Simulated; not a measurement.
# Rb2NaOsF6, PBE: a self-consistent calculation at fixed positions

Program: an electronic-structure code (development build), plane waves with its own PAW datasets. The cell is a known structure type with other elements put in, then strained and with its atoms displaced. It was generated, and needn't be a real material.

## Input

Lengths are in Å, energies in eV and positions fractional. Keys for the starting density, mixing and convergence are left out.

```yaml
crystal:
  lattice:
    - [0.031044, 4.249421, 4.236322]
    - [4.205593, 0.063765, 4.203602]
    - [4.202316, 4.213424, 0.067041]
  atoms:
    - { symbol: Rb, position: [0.24766, 0.236064, 0.265434] }
    - { symbol: Rb, position: [0.765662, 0.785055, 0.707973] }
    - { symbol: Na, position: [0.477447, 0.476495, 0.531934] }
    - { symbol: Os, position: [0.987014, 0.024536, 0.010918] }
    - { symbol: F, position: [0.751944, 0.173754, 0.280269] }
    - { symbol: F, position: [0.23786, 0.761309, 0.273535] }
    - { symbol: F, position: [0.192893, 0.819469, 0.762515] }
    - { symbol: F, position: [0.754812, 0.22049, 0.790528] }
    - { symbol: F, position: [0.237392, 0.231543, 0.761095] }
    - { symbol: F, position: [0.783965, 0.772447, 0.205149] }
kpoints:
  mp_grid: { grid: [4, 4, 4], shift: [0.0, 0.5, 0.5] }
magnetization:
  spin_polarized: false
scf:
  occupations: { method: fermi_dirac }
  lower_state_search: "off"
hamiltonian:
  pseudopotentials: { kind: paw }
  xc: pbe
basis:
  ecutwfc: 420
```

## Result

- Free energy: -24259.2035 eV per cell, -2425.9204 eV per atom (its zero depends on the PAW datasets)
- Energy extrapolated to zero smearing: -24259.0903 eV per cell
- Valence electrons: 85
- k-points at the start of the run: 32
- Spin: not polarised

Electrons near each atom are the smooth valence density's integral over a sphere (radii in Å: Rb 1.40, Na 1.40, Os 1.40, F 0.96). The spheres may overlap, only waves up to 11 Å⁻¹ are summed, and the values aren't ionic charges.

| Atom | Electrons |
|---|---|
| Rb 1 | 7.49 |
| Rb 2 | 7.53 |
| Na 3 | 8.59 |
| Os 4 | 15.96 |
| F 5 | 6.88 |
| F 6 | 6.72 |
| F 7 | 6.79 |
| F 8 | 6.78 |
| F 9 | 6.80 |
| F 10 | 6.77 |

Long-wave Fourier components of the smooth valence density, as its integral over the cell times exp(-iG·r), in electrons:

| h k l | d, Å | Re | Im |
|---|---|---|---|
| 1 1 1 | 4.902 | 8.08 | -2.25 |
| 1 0 0 | 4.854 | 10.4 | 0.12 |
| 0 1 0 | 4.804 | 15.6 | -2.87 |
| 0 0 1 | 4.799 | 4.77 | 0.69 |
| 1 0 1 | 4.199 | 19.8 | 2.42 |
| 0 1 1 | 4.188 | 20.5 | -2.50 |
| 1 1 0 | 4.186 | 19.6 | 6.77 |
| 2 1 1 | 3.000 | 12.9 | 4.48 |
| 1 1 2 | 2.975 | 13.2 | 3.57 |
| 1 2 1 | 2.973 | 14.7 | -3.34 |
| 1 -1 0 | 2.956 | 14.9 | 0.68 |
| 1 0 -1 | 2.949 | 13.1 | 3.52 |
| 0 1 -1 | 2.930 | 11.2 | 0.30 |
| 2 1 2 | 2.554 | 0.40 | -0.94 |

This state isn't known to be the ground state.
